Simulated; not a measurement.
# Cd4O4H4F4, PBE: a self-consistent calculation at fixed positions

Program: an electronic-structure code (development build), plane waves with its own PAW datasets. The cell is a known structure type with other elements put in, then strained and with its atoms displaced. It was generated, and needn't be a real material.

## Input

Lengths are in Å, energies in eV and positions fractional. Keys for the starting density, mixing and convergence are left out.

```yaml
crystal:
  lattice:
    - [10.942057, 0.131302, -0.093876]
    - [0.039957, 3.305125, -0.028176]
    - [-0.04329, -0.042697, 4.993252]
  atoms:
    - { symbol: Cd, position: [0.149865, 0.740714, 0.543078] }
    - { symbol: Cd, position: [0.357474, 0.255938, 0.029277] }
    - { symbol: Cd, position: [0.643788, 0.734652, 0.959979] }
    - { symbol: Cd, position: [0.861447, 0.244051, 0.468545] }
    - { symbol: O, position: [0.446883, 0.735377, 0.779843] }
    - { symbol: O, position: [0.049408, 0.262774, 0.287511] }
    - { symbol: O, position: [0.949804, 0.750676, 0.720476] }
    - { symbol: O, position: [0.557839, 0.257159, 0.209732] }
    - { symbol: H, position: [0.939324, 0.751333, 0.918741] }
    - { symbol: H, position: [0.55686, 0.241253, 0.394594] }
    - { symbol: H, position: [0.43422, 0.726827, 0.596547] }
    - { symbol: H, position: [0.06014, 0.227137, 0.102122] }
    - { symbol: F, position: [0.199239, 0.262148, 0.773487] }
    - { symbol: F, position: [0.290393, 0.768343, 0.26604] }
    - { symbol: F, position: [0.705146, 0.254374, 0.718968] }
    - { symbol: F, position: [0.789967, 0.725592, 0.238007] }
kpoints:
  mp_grid: { grid: [2, 5, 4], shift: [0.0, 0.5, 0.5] }
magnetization:
  spin_polarized: false
scf:
  occupations: { method: fermi_dirac, width: 0.0125 }
  lower_state_search: "off"
hamiltonian:
  pseudopotentials: { kind: paw }
  xc: pbe
basis:
  ecutwfc: 420
```

## Result

- Free energy: -38585.2796 eV per cell, -2411.5800 eV per atom (its zero depends on the PAW datasets)
- Energy extrapolated to zero smearing: -38585.2796 eV per cell
- Valence electrons: 136
- k-points at the start of the run: 20
- Spin: not polarised

Electrons near each atom are the smooth valence density's integral over a sphere (radii in Å: Cd 1.40, O 0.95, H 0.66, F 0.96). The spheres may overlap, only waves up to 11 Å⁻¹ are summed, and the values aren't ionic charges.

| Atom | Electrons |
|---|---|
| Cd 1 | 18.89 |
| Cd 2 | 18.79 |
| Cd 3 | 18.84 |
| Cd 4 | 18.84 |
| O 5 | 5.87 |
| O 6 | 5.84 |
| O 7 | 5.79 |
| O 8 | 5.86 |
| H 9 | 0.97 |
| H 10 | 1.17 |
| H 11 | 1.18 |
| H 12 | 1.13 |
| F 13 | 6.78 |
| F 14 | 6.75 |
| F 15 | 6.75 |
| F 16 | 6.75 |

Long-wave Fourier components of the smooth valence density, as its integral over the cell times exp(-iG·r), in electrons:

| h k l | d, Å | Re | Im |
|---|---|---|---|
| 1 0 0 | 10.938 | 0.18 | -0.48 |
| 2 0 0 | 5.469 | -18.3 | -0.58 |
| 0 0 1 | 4.992 | -0.19 | 2.18 |
| 1 0 -1 | 4.571 | -41.9 | -0.34 |
| 1 0 1 | 4.513 | -40.1 | -0.36 |
| 2 0 -1 | 3.719 | -11.6 | -0.45 |
| 2 0 1 | 3.656 | 13.1 | -0.71 |
| 3 0 0 | 3.646 | 0.46 | 2.24 |
| 0 1 0 | 3.304 | -4.00 | -0.16 |
| 1 1 0 | 3.184 | 1.49 | -1.50 |
| 1 -1 0 | 3.142 | 0.36 | 0.30 |
| 3 0 -1 | 2.969 | 42.7 | -0.90 |
| 3 0 1 | 2.921 | 44.1 | -3.03 |
| 2 1 0 | 2.858 | 27.9 | -0.21 |

This state isn't known to be the ground state.
